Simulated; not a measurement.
# Ga4Na, PBE: a self-consistent calculation at fixed positions

Program: an electronic-structure code (development build), plane waves with its own PAW datasets. The cell is strained, with displaced atoms. It was generated, and needn't be a real material.

## Input

Lengths are in Å, energies in eV and positions fractional. Keys for the starting density, mixing and convergence are left out.

```yaml
crystal:
  lattice:
    - [0.008631, 4.196402, 0.001404]
    - [4.285257, 0.008631, -0.008849]
    - [2.158668, 2.100657, -5.597336]
  atoms:
    - { symbol: Ga, position: [0.335854, 0.344293, 0.273767] }
    - { symbol: Ga, position: [0.581335, 0.636695, 0.772112] }
    - { symbol: Na, position: [0.03708, 0.970693, 0.004191] }
    - { symbol: Ga, position: [0.728474, 0.228859, 0.511236] }
    - { symbol: Ga, position: [0.223221, 0.801095, 0.496547] }
kpoints:
  mp_grid: { grid: [5, 5, 3], shift: [0.0, 0.0, 0.0] }
magnetization:
  spin_polarized: false
scf:
  occupations: { method: fermi_dirac }
  lower_state_search: "off"
hamiltonian:
  pseudopotentials: { kind: paw }
  xc: pbe
basis:
  ecutwfc: 420
```

## Result

- Free energy: -16618.3710 eV per cell, -3323.6742 eV per atom (its zero depends on the PAW datasets)
- Energy extrapolated to zero smearing: -16618.3500 eV per cell
- Valence electrons: 61
- k-points at the start of the run: 38
- Spin: not polarised

Electrons near each atom are the smooth valence density's integral over a sphere (radii in Å: Ga 1.40, Na 1.40). The spheres may overlap, only waves up to 11 Å⁻¹ are summed, and the values aren't ionic charges.

| Atom | Electrons |
|---|---|
| Ga 1 | 12.31 |
| Ga 2 | 12.07 |
| Na 3 | 8.26 |
| Ga 4 | 12.19 |
| Ga 5 | 12.23 |

Long-wave Fourier components of the smooth valence density, as its integral over the cell times exp(-iG·r), in electrons:

| h k l | d, Å | Re | Im |
|---|---|---|---|
| 0 0 1 | 5.594 | -15.1 | 0.37 |
| 0 1 1 | 4.007 | -12.9 | 3.00 |
| 0 1 0 | 3.996 | -0.76 | 0.15 |
| 1 0 0 | 3.930 | -6.91 | -5.48 |
| 1 0 1 | 3.928 | -8.48 | -3.71 |
| 1 1 1 | 3.004 | 6.42 | 2.07 |
| 1 -1 0 | 2.992 | 6.49 | -3.42 |
| 0 1 2 | 2.819 | 19.3 | -1.92 |
| 0 1 -1 | 2.807 | 15.3 | 4.51 |
| 0 0 2 | 2.797 | 7.04 | 3.78 |
| 1 0 -1 | 2.788 | 18.0 | 3.57 |
| 1 0 2 | 2.787 | 20.7 | -1.97 |
| 1 1 2 | 2.649 | 24.8 | -0.44 |
| 1 1 0 | 2.644 | 20.8 | 0.00 |

This state isn't known to be the ground state.
